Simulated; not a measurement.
# W2AlB2, a composed functional: a self-consistent calculation at fixed positions

Program: an electronic-structure code (development build), plane waves with its own PAW datasets. The cell is a known structure type with other elements put in, then strained and with its atoms displaced. It was generated, and needn't be a real material.

## Input

Lengths are in Å, energies in eV and positions fractional. Keys for the starting density, mixing and convergence are left out.

```yaml
crystal:
  lattice:
    - [3.051316, 0.039581, 0.014403]
    - [1.451153, -5.708774, 0.043952]
    - [-0.014081, 0.019087, -3.04797]
  atoms:
    - { symbol: W, position: [0.141822, 0.71093, 0.970319] }
    - { symbol: W, position: [0.847597, 0.273059, 0.95301] }
    - { symbol: Al, position: [0.444244, 0.010615, 0.471867] }
    - { symbol: B, position: [0.687183, 0.597544, 0.481554] }
    - { symbol: B, position: [0.29139, 0.39563, 0.556005] }
kpoints:
  mp_grid: { grid: [6, 3, 6], shift: [0.0, 0.5, 0.5] }
magnetization:
  spin_polarized: false
scf:
  occupations: { method: fermi_dirac }
  lower_state_search: "off"
hamiltonian:
  pseudopotentials: { kind: paw }
  xc: { exchange: r2scan, correlation: pbe }
basis:
  ecutwfc: 500
```

## Result

- Free energy: -21644.4752 eV per cell, -4328.8950 eV per atom (its zero depends on the PAW datasets)
- Energy extrapolated to zero smearing: -21644.4543 eV per cell
- Valence electrons: 37
- k-points at the start of the run: 54
- Spin: not polarised

Electrons near each atom are the smooth valence density's integral over a sphere (radii in Å: W 1.40, Al 1.40, B 1.15). The spheres may overlap, only waves up to 11 Å⁻¹ are summed, and the values aren't ionic charges.

| Atom | Electrons |
|---|---|
| W 1 | 12.95 |
| W 2 | 13.07 |
| Al 3 | 2.82 |
| B 4 | 3.41 |
| B 5 | 3.59 |

Long-wave Fourier components of the smooth valence density, as its integral over the cell times exp(-iG·r), in electrons:

| h k l | d, Å | Re | Im |
|---|---|---|---|
| 0 1 0 | 5.727 | -6.39 | -0.45 |
| 0 0 1 | 3.048 | 11.3 | 3.91 |
| 1 0 0 | 2.967 | 7.44 | 0.02 |
| 1 1 0 | 2.929 | 8.29 | 0.57 |
| 0 2 0 | 2.863 | -11.7 | -1.35 |
| 0 1 -1 | 2.705 | -2.02 | 0.94 |
| 0 1 1 | 2.676 | 0.15 | -0.80 |
| 1 -1 0 | 2.414 | -8.38 | 0.20 |
| 1 2 0 | 2.353 | -7.57 | -1.08 |
| 1 0 -1 | 2.132 | 5.52 | -1.13 |
| 1 1 -1 | 2.125 | 5.97 | -0.72 |
| 1 0 1 | 2.120 | 5.30 | 1.24 |
| 0 2 -1 | 2.100 | -7.47 | 1.06 |
| 1 1 1 | 2.099 | 5.62 | 1.83 |

This state isn't known to be the ground state.
